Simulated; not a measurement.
# Ir4Sb4S4, a composed functional: a self-consistent calculation at fixed positions

Program: an electronic-structure code (development build), plane waves with its own PAW datasets. The cell is strained, with displaced atoms. It was generated, and needn't be a real material.

## Input

Lengths are in Å, energies in eV and positions fractional. Keys for the starting density, mixing and convergence are left out.

```yaml
crystal:
  lattice:
    - [5.927836, 0.045005, -0.012522]
    - [0.045005, 5.929424, 0.029786]
    - [-0.012522, 0.029786, 5.822057]
  atoms:
    - { symbol: Ir, position: [0.0409, 0.248113, 0.987605] }
    - { symbol: Ir, position: [0.974439, 0.731978, 0.525034] }
    - { symbol: Ir, position: [0.506224, 0.265329, 0.546024] }
    - { symbol: Ir, position: [0.496262, 0.729194, 0.967655] }
    - { symbol: Sb, position: [0.385426, 0.643135, 0.392842] }
    - { symbol: Sb, position: [0.597589, 0.379523, 0.89241] }
    - { symbol: Sb, position: [0.114115, 0.629955, 0.853241] }
    - { symbol: Sb, position: [0.87018, 0.369461, 0.383368] }
    - { symbol: S, position: [0.643101, 0.857383, 0.614815] }
    - { symbol: S, position: [0.34338, 0.113447, 0.134578] }
    - { symbol: S, position: [0.86329, 0.856977, 0.109384] }
    - { symbol: S, position: [0.132809, 0.098138, 0.612114] }
kpoints:
  mp_grid: { grid: [3, 3, 3], shift: [0.0, 0.5, 0.5] }
magnetization:
  spin_polarized: false
scf:
  occupations: { method: fermi_dirac }
  lower_state_search: "off"
hamiltonian:
  pseudopotentials: { kind: paw }
  xc:
    exchange: { pbe: { weight: 1.0, kappa: 0.853, mu: 0.1995 } }
    correlation: lyp
basis:
  ecutwfc: 420
```

## Result

- Free energy: -77015.4430 eV per cell, -6417.9536 eV per atom (its zero depends on the PAW datasets)
- Energy extrapolated to zero smearing: -77015.4340 eV per cell
- Valence electrons: 152
- k-points at the start of the run: 14
- Spin: not polarised

Electrons near each atom are the smooth valence density's integral over a sphere (radii in Å: Ir 1.40, Sb 1.40, S 1.32). The spheres may overlap, only waves up to 11 Å⁻¹ are summed, and the values aren't ionic charges.

| Atom | Electrons |
|---|---|
| Ir 1 | 16.46 |
| Ir 2 | 16.93 |
| Ir 3 | 16.59 |
| Ir 4 | 16.65 |
| Sb 5 | 13.49 |
| Sb 6 | 14.06 |
| Sb 7 | 14.04 |
| Sb 8 | 13.54 |
| S 9 | 5.87 |
| S 10 | 5.70 |
| S 11 | 5.47 |
| S 12 | 5.56 |

Long-wave Fourier components of the smooth valence density, as its integral over the cell times exp(-iG·r), in electrons:

| h k l | d, Å | Re | Im |
|---|---|---|---|
| 0 1 0 | 5.929 | -25.9 | 2.56 |
| 1 0 0 | 5.927 | -1.60 | -1.50 |
| 0 0 1 | 5.822 | -1.61 | 11.9 |
| 1 1 0 | 4.224 | 11.5 | -1.47 |
| 0 1 1 | 4.175 | -1.24 | -5.21 |
| 1 0 -1 | 4.162 | -2.97 | -3.62 |
| 1 -1 0 | 4.160 | -5.32 | -2.42 |
| 1 0 1 | 4.144 | 0.54 | -7.80 |
| 0 1 -1 | 4.133 | 2.97 | 0.47 |
| 1 1 1 | 3.426 | -15.3 | -22.8 |
| 1 1 -1 | 3.412 | 14.1 | -23.4 |
| 1 -1 -1 | 3.401 | -4.68 | 22.6 |
| 1 -1 1 | 3.369 | 16.8 | 24.8 |
| 0 2 0 | 2.964 | -41.3 | -2.98 |

This state isn't known to be the ground state.
